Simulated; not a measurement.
# SnPd2Sc, PBE: a self-consistent calculation at fixed positions

Program: an electronic-structure code (development build), plane waves with its own PAW datasets. The cell is disordered. It was generated, and needn't be a real material.

## Input

Lengths are in Å, energies in eV and positions fractional. Keys for the starting density, mixing and convergence are left out.

```yaml
crystal:
  lattice:
    - [4.246067, 0.109763, 0.108202]
    - [0.248008, 4.132945, 0.392384]
    - [0.746637, 0.787985, 4.533398]
  atoms:
    - { symbol: Sn, position: [0.692742, 0.028, 0.462358] }
    - { symbol: Pd, position: [0.598566, 0.423478, 0.860797] }
    - { symbol: Pd, position: [0.920131, 0.867885, 0.956691] }
    - { symbol: Sc, position: [0.274394, 0.58523, 0.387003] }
kpoints:
  mp_grid: { grid: [4, 5, 4], shift: [0.5, 0.5, 0.5] }
magnetization:
  spin_polarized: false
scf:
  occupations: { method: fermi_dirac }
  lower_state_search: "off"
hamiltonian:
  pseudopotentials: { kind: paw }
  xc: pbe
basis:
  ecutwfc: 420
```

## Result

- Free energy: -22106.9615 eV per cell, -5526.7404 eV per atom (its zero depends on the PAW datasets)
- Energy extrapolated to zero smearing: -22106.9106 eV per cell
- Valence electrons: 61
- k-points at the start of the run: 40
- Spin: not polarised

Electrons near each atom are the smooth valence density's integral over a sphere (radii in Å: Sn 1.40, Pd 1.40, Sc 1.40). The spheres may overlap, only waves up to 11 Å⁻¹ are summed, and the values aren't ionic charges.

| Atom | Electrons |
|---|---|
| Sn 1 | 12.55 |
| Pd 2 | 17.42 |
| Pd 3 | 17.45 |
| Sc 4 | 9.60 |

Long-wave Fourier components of the smooth valence density, as the integral over the cell of the density times exp(-iG·r), in electrons:

| h k l | d, Å | Re | Im |
|---|---|---|---|
| 0 0 1 | 4.422 | 6.92 | 7.30 |
| 1 0 0 | 4.169 | -3.96 | 16.9 |
| 0 1 0 | 4.002 | 0.27 | 6.05 |
| 0 1 1 | 3.443 | 0.89 | -0.44 |
| 1 0 1 | 3.334 | -1.71 | 4.05 |
| 1 1 0 | 2.945 | 16.5 | 22.2 |
| 1 1 1 | 2.905 | 11.4 | 5.62 |
| 1 -1 0 | 2.833 | 9.43 | -1.33 |
| 1 0 -1 | 2.802 | 15.4 | 9.71 |
| 0 1 -1 | 2.647 | -5.63 | 7.12 |
| 1 -1 -1 | 2.460 | 4.50 | -25.6 |
| 1 -1 1 | 2.317 | 26.4 | -9.18 |
| 0 0 2 | 2.211 | 11.7 | 20.0 |
| 0 1 2 | 2.189 | 9.46 | -0.24 |

This state isn't known to be the ground state.
